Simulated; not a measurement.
# Y2Cr2O8, PBE: a self-consistent calculation at fixed positions

Program: an electronic-structure code (development build), plane waves with its own PAW datasets. The cell is strained, with displaced atoms. It was generated, and needn't be a real material.

## Input

Lengths are in Å, energies in eV and positions fractional. Keys for the starting density, mixing and convergence are left out.

```yaml
crystal:
  lattice:
    - [-3.567163, 3.592491, 3.150696]
    - [3.556756, -3.611003, 3.159918]
    - [3.558285, 3.602124, -3.171758]
  atoms:
    - { symbol: "Y", position: [0.990708, 0.992065, 0.992458] }
    - { symbol: "Y", position: [0.764194, 0.256122, 0.510172] }
    - { symbol: Cr, position: [0.500198, 0.502068, 0.001722] }
    - { symbol: Cr, position: [0.250932, 0.753927, 0.497708] }
    - { symbol: O, position: [0.513104, 0.33698, 0.178913] }
    - { symbol: O, position: [0.076694, 0.397672, 0.313075] }
    - { symbol: O, position: [0.152095, 0.340233, 0.820194] }
    - { symbol: O, position: [0.089398, 0.769131, 0.686216] }
    - { symbol: O, position: [0.236194, 0.921582, 0.320737] }
    - { symbol: O, position: [0.67028, 0.485827, 0.821658] }
    - { symbol: O, position: [0.585729, 0.905297, 0.678643] }
    - { symbol: O, position: [0.662657, 0.852734, 0.184841] }
kpoints:
  mp_grid: { grid: [4, 4, 4], shift: [0.5, 0.0, 0.5] }
magnetization:
  spin_polarized: false
scf:
  occupations: { method: fermi_dirac }
  lower_state_search: "off"
hamiltonian:
  pseudopotentials: { kind: paw }
  xc: pbe
basis:
  ecutwfc: 420
```

## Result

- Free energy: -19003.7580 eV per cell, -1583.6465 eV per atom (its zero depends on the PAW datasets)
- Energy extrapolated to zero smearing: -19003.5984 eV per cell
- Valence electrons: 98
- k-points at the start of the run: 32
- Spin: not polarised

Electrons near each atom are the smooth valence density's integral over a sphere (radii in Å: Y 1.40, Cr 1.40, O 0.95). The spheres may overlap, only waves up to 11 Å⁻¹ are summed, and the values aren't ionic charges.

| Atom | Electrons |
|---|---|
| Y 1 | 8.82 |
| Y 2 | 8.84 |
| Cr 3 | 16.53 |
| Cr 4 | 16.63 |
| O 5 | 5.74 |
| O 6 | 5.73 |
| O 7 | 5.75 |
| O 8 | 5.75 |
| O 9 | 5.74 |
| O 10 | 5.75 |
| O 11 | 5.79 |
| O 12 | 5.74 |

Long-wave Fourier components of the smooth valence density, as its integral over the cell times exp(-iG·r), in electrons:

| h k l | d, Å | Re | Im |
|---|---|---|---|
| 1 -1 0 | 5.065 | -0.45 | 0.56 |
| 0 0 1 | 5.053 | 0.30 | 0.48 |
| 0 1 -1 | 4.758 | -6.50 | -5.81 |
| 1 0 0 | 4.730 | -5.67 | -6.00 |
| 1 0 -1 | 4.729 | -6.19 | 6.07 |
| 0 1 0 | 4.713 | -6.13 | 6.69 |
| 1 -1 1 | 3.597 | 39.7 | -0.37 |
| 1 -1 -1 | 3.558 | 38.9 | 0.33 |
| 1 1 -1 | 3.155 | -0.17 | 1.39 |
| 1 -2 1 | 2.868 | -9.87 | -10.5 |
| 0 1 -2 | 2.867 | -9.86 | 10.2 |
| 2 -1 0 | 2.859 | -11.8 | 11.0 |
| 1 0 1 | 2.851 | -11.0 | 11.5 |
| 1 0 -2 | 2.850 | -11.3 | -11.4 |

This state isn't known to be the ground state.
